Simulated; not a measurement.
# MgLiSnNi, PBE: a self-consistent calculation at fixed positions

Program: an electronic-structure code (development build), plane waves with its own PAW datasets. The cell is a known structure type with other elements put in, then strained and with its atoms displaced. It was generated, and needn't be a real material.

## Input

Lengths are in Å, energies in eV and positions fractional. Keys for the starting density, mixing and convergence are left out.

```yaml
crystal:
  lattice:
    - [-0.002739, 3.162985, 3.314049]
    - [2.919876, 0.07032, 3.24099]
    - [3.0416, 3.211651, -0.051405]
  atoms:
    - { symbol: Mg, position: [0.460762, 0.544279, 0.531691] }
    - { symbol: Li, position: [0.785279, 0.756024, 0.76146] }
    - { symbol: Sn, position: [0.01131, 0.982273, 0.036926] }
    - { symbol: Ni, position: [0.265869, 0.245705, 0.239391] }
kpoints:
  mp_grid: { grid: [5, 5, 5], shift: [0.5, 0.0, 0.0] }
magnetization:
  spin_polarized: false
scf:
  occupations: { method: fermi_dirac }
  lower_state_search: "off"
hamiltonian:
  pseudopotentials: { kind: paw }
  xc: pbe
basis:
  ecutwfc: 420
```

## Result

- Free energy: -13993.4916 eV per cell, -3498.3729 eV per atom (its zero depends on the PAW datasets)
- Energy extrapolated to zero smearing: -13993.4699 eV per cell
- Valence electrons: 45
- k-points at the start of the run: 63
- Spin: not polarised

Electrons near each atom are the smooth valence density's integral over a sphere (radii in Å: Mg 1.40, Li 1.40, Sn 1.40, Ni 1.38). The spheres may overlap, only waves up to 11 Å⁻¹ are summed, and the values aren't ionic charges.

| Atom | Electrons |
|---|---|
| Mg 1 | 9.12 |
| Li 2 | 3.00 |
| Sn 3 | 12.44 |
| Ni 4 | 17.64 |

Long-wave Fourier components of the smooth valence density, as its integral over the cell times exp(-iG·r), in electrons:

| h k l | d, Å | Re | Im |
|---|---|---|---|
| 0 0 1 | 3.712 | 2.92 | -13.5 |
| 1 1 1 | 3.630 | 1.19 | 12.8 |
| 1 0 0 | 3.628 | 0.97 | -15.3 |
| 0 1 0 | 3.518 | 2.39 | -9.46 |
| 1 1 0 | 3.301 | 0.08 | 1.67 |
| 1 0 1 | 3.150 | -0.44 | -1.16 |
| 0 1 1 | 2.979 | -1.06 | -5.32 |
| 2 1 1 | 2.288 | 25.0 | -3.55 |
| 0 1 -1 | 2.270 | 24.9 | 1.15 |
| 1 0 -1 | 2.257 | 24.4 | 1.48 |
| 1 1 2 | 2.208 | 23.6 | -4.87 |
| 1 2 1 | 2.169 | 23.5 | -3.72 |
| 1 -1 0 | 2.123 | 23.0 | 0.30 |
| 1 1 -1 | 1.989 | -1.86 | -8.39 |

This state isn't known to be the ground state.
